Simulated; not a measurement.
# V2P2, PBEsol: a self-consistent calculation at fixed positions

Program: an electronic-structure code (development build), plane waves with its own PAW datasets. The cell is strained, with displaced atoms. It was generated, and needn't be a real material.

## Input

Lengths are in Å, energies in eV and positions fractional. Keys for the starting density, mixing and convergence are left out.

```yaml
crystal:
  lattice:
    - [1.67579, 2.901653, -0.032254]
    - [-1.473742, 2.785, -0.05364]
    - [0.041831, -0.097, 6.350264]
  atoms:
    - { symbol: V, position: [0.043318, 0.994455, 0.989812], spin: 2, spin_axis: [1.0, 0.0, 0.0] }
    - { symbol: V, position: [0.004385, 0.968533, 0.504518], spin: 2, spin_axis: [1.0, 0.0, 0.0] }
    - { symbol: P, position: [0.336452, 0.327419, 0.250675] }
    - { symbol: P, position: [0.677613, 0.652272, 0.746042] }
kpoints:
  mp_grid: { grid: [6, 7, 3], shift: [0.5, 0.5, 0.0] }
magnetization:
  noncollinear: true
  spin_orbit: false
  spin_spiral: { q: [0.293, -0.087, 0.216] }
scf:
  occupations: { method: gaussian, width: 0.1441 }
hamiltonian:
  pseudopotentials: { kind: paw }
  xc: pbesol
basis:
  ecutwfc: 420
```

## Result

- Free energy: -7253.8355 eV per cell, -1813.4589 eV per atom (its zero depends on the PAW datasets)
- Energy extrapolated to zero smearing: -7253.8228 eV per cell
- Valence electrons: 36
- k-points at the start of the run: 63
- Spin: spinor wavefunctions, with every site's spin moment under 0.01 μB

Electrons near each atom are the smooth valence density's integral over a sphere (radii in Å: V 1.40, P 1.39). The spheres may overlap, only waves up to 11 Å⁻¹ are summed, and the values aren't ionic charges.

| Atom | Electrons |
|---|---|
| V 1 | 12.45 |
| V 2 | 12.52 |
| P 3 | 4.81 |
| P 4 | 4.96 |

Long-wave Fourier components of the smooth valence density, as the integral over the cell of the density times exp(-iG·r), in electrons:

| h k l | d, Å | Re | Im |
|---|---|---|---|
| 0 0 1 | 6.348 | -0.14 | 1.08 |
| 0 0 2 | 3.174 | 13.2 | 0.54 |
| 1 0 0 | 2.838 | 14.2 | -2.31 |
| 1 1 0 | 2.837 | 14.1 | -0.57 |
| 0 1 0 | 2.668 | 13.6 | 1.68 |
| 1 1 -1 | 2.620 | -2.35 | -3.78 |
| 1 0 -1 | 2.593 | 1.71 | -2.59 |
| 1 0 1 | 2.589 | -2.24 | -1.07 |
| 1 1 1 | 2.560 | 1.97 | -2.26 |
| 0 1 -1 | 2.484 | 1.92 | -1.74 |
| 0 1 1 | 2.436 | -1.49 | -0.60 |
| 1 1 -2 | 2.148 | 12.3 | -0.83 |
| 1 0 -2 | 2.118 | 12.0 | -2.19 |
| 0 0 3 | 2.116 | -0.04 | 1.66 |

This state isn't known to be the ground state.
